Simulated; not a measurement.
# F24Bi4Ag2, LDA: a self-consistent calculation at fixed positions

Program: an electronic-structure code (development build), plane waves with its own PAW datasets. The cell is strained, with displaced atoms. It was generated, and needn't be a real material.

## Input

Lengths are in Å, energies in eV and positions fractional. Keys for the starting density, mixing and convergence are left out.

```yaml
crystal:
  lattice:
    - [8.221455, -5.115542, -0.214191]
    - [2.36943, 5.082153, -0.020519]
    - [2.893817, -2.738197, 8.451426]
  atoms:
    - { symbol: F, position: [0.050707, 0.516621, 0.221554] }
    - { symbol: F, position: [0.56563, 0.046013, 0.236485] }
    - { symbol: F, position: [0.435696, 0.027734, 0.760443] }
    - { symbol: F, position: [0.918453, 0.498816, 0.800971] }
    - { symbol: F, position: [0.433554, 0.536636, 0.269755] }
    - { symbol: F, position: [0.929148, 0.984076, 0.292988] }
    - { symbol: F, position: [0.086802, 0.989997, 0.721315] }
    - { symbol: F, position: [0.581036, 0.503719, 0.694546] }
    - { symbol: F, position: [0.284483, 0.149251, 0.131433] }
    - { symbol: F, position: [0.753567, 0.689856, 0.145822] }
    - { symbol: F, position: [0.210513, 0.318667, 0.867491] }
    - { symbol: F, position: [0.711882, 0.837072, 0.872281] }
    - { symbol: F, position: [0.227199, 0.854751, 0.361642] }
    - { symbol: F, position: [0.688712, 0.32866, 0.381575] }
    - { symbol: F, position: [0.29126, 0.725705, 0.667358] }
    - { symbol: F, position: [0.795972, 0.213069, 0.611923] }
    - { symbol: Bi, position: [0.230523, 0.521138, 0.210011] }
    - { symbol: Bi, position: [0.754642, 0.003031, 0.249349] }
    - { symbol: Bi, position: [0.240196, 0.032757, 0.77793] }
    - { symbol: Bi, position: [0.757273, 0.504742, 0.766921] }
    - { symbol: F, position: [0.109498, 0.322482, 0.433106] }
    - { symbol: F, position: [0.637761, 0.835825, 0.431727] }
    - { symbol: F, position: [0.367405, 0.177371, 0.566007] }
    - { symbol: F, position: [0.896062, 0.646785, 0.577117] }
    - { symbol: F, position: [0.372022, 0.678549, 0.046085] }
    - { symbol: F, position: [0.882996, 0.212358, 0.047813] }
    - { symbol: F, position: [0.113343, 0.768996, 0.951626] }
    - { symbol: F, position: [0.615488, 0.315169, 0.944039] }
    - { symbol: Ag, position: [0.02473, 0.05023, 0.491324] }
    - { symbol: Ag, position: [0.491285, 0.486413, 0.507563] }
kpoints:
  mp_grid: { grid: [2, 3, 2], shift: [0.0, 0.5, 0.5] }
magnetization:
  spin_polarized: false
scf:
  occupations: { method: gaussian, width: 0.2156 }
  lower_state_search: "off"
hamiltonian:
  pseudopotentials: { kind: paw }
  xc: lda
basis:
  ecutwfc: 420
```

## Result

- Free energy: -82280.2774 eV per cell, -2742.6759 eV per atom (its zero depends on the PAW datasets)
- Energy extrapolated to zero smearing: -82280.1386 eV per cell
- Valence electrons: 266
- k-points at the start of the run: 6
- Spin: not polarised

Electrons near each atom are the smooth valence density's integral over a sphere (radii in Å: F 0.96, Bi 1.40, Ag 1.40). The spheres may overlap, only waves up to 11 Å⁻¹ are summed, and the values aren't ionic charges.

| Atom | Electrons |
|---|---|
| F 1 | 6.86 |
| F 2 | 6.68 |
| F 3 | 6.75 |
| F 4 | 6.87 |
| F 5 | 6.54 |
| F 6 | 6.72 |
| F 7 | 6.86 |
| F 8 | 6.66 |
| F 9 | 6.56 |
| F 10 | 6.70 |
| F 11 | 6.88 |
| F 12 | 6.64 |
| F 13 | 6.60 |
| F 14 | 6.68 |
| F 15 | 6.74 |
| F 16 | 6.68 |
| Bi 17 | 13.72 |
| Bi 18 | 13.63 |
| Bi 19 | 14.73 |
| Bi 20 | 13.97 |
| F 21 | 6.84 |
| F 22 | 6.72 |
| F 23 | 6.71 |
| F 24 | 6.70 |
| F 25 | 6.70 |
| F 26 | 6.55 |
| F 27 | 6.57 |
| F 28 | 6.61 |
| Ag 29 | 18.48 |
| Ag 30 | 17.90 |

Long-wave Fourier components of the smooth valence density, as its integral over the cell times exp(-iG·r), in electrons:

| h k l | d, Å | Re | Im |
|---|---|---|---|
| 1 0 0 | 8.864 | 2.14 | -2.84 |
| 0 0 1 | 8.530 | -28.5 | 0.36 |
| 1 0 1 | 7.853 | 4.11 | -3.73 |
| 0 1 0 | 5.540 | -1.14 | -7.67 |
| 1 0 -1 | 5.218 | -0.46 | -1.84 |
| 1 -1 1 | 4.897 | 28.1 | 3.93 |
| 0 1 -1 | 4.872 | -8.92 | 13.5 |
| 1 -1 0 | 4.856 | 24.4 | -5.57 |
| 2 0 1 | 4.759 | -42.6 | -0.17 |
| 1 0 2 | 4.603 | -4.87 | 4.82 |
| 1 1 0 | 4.553 | 25.6 | -9.63 |
| 0 1 1 | 4.449 | -1.09 | 4.89 |
| 2 0 0 | 4.432 | -21.1 | -7.54 |
| 0 0 2 | 4.265 | -23.2 | 1.99 |

This state isn't known to be the ground state.
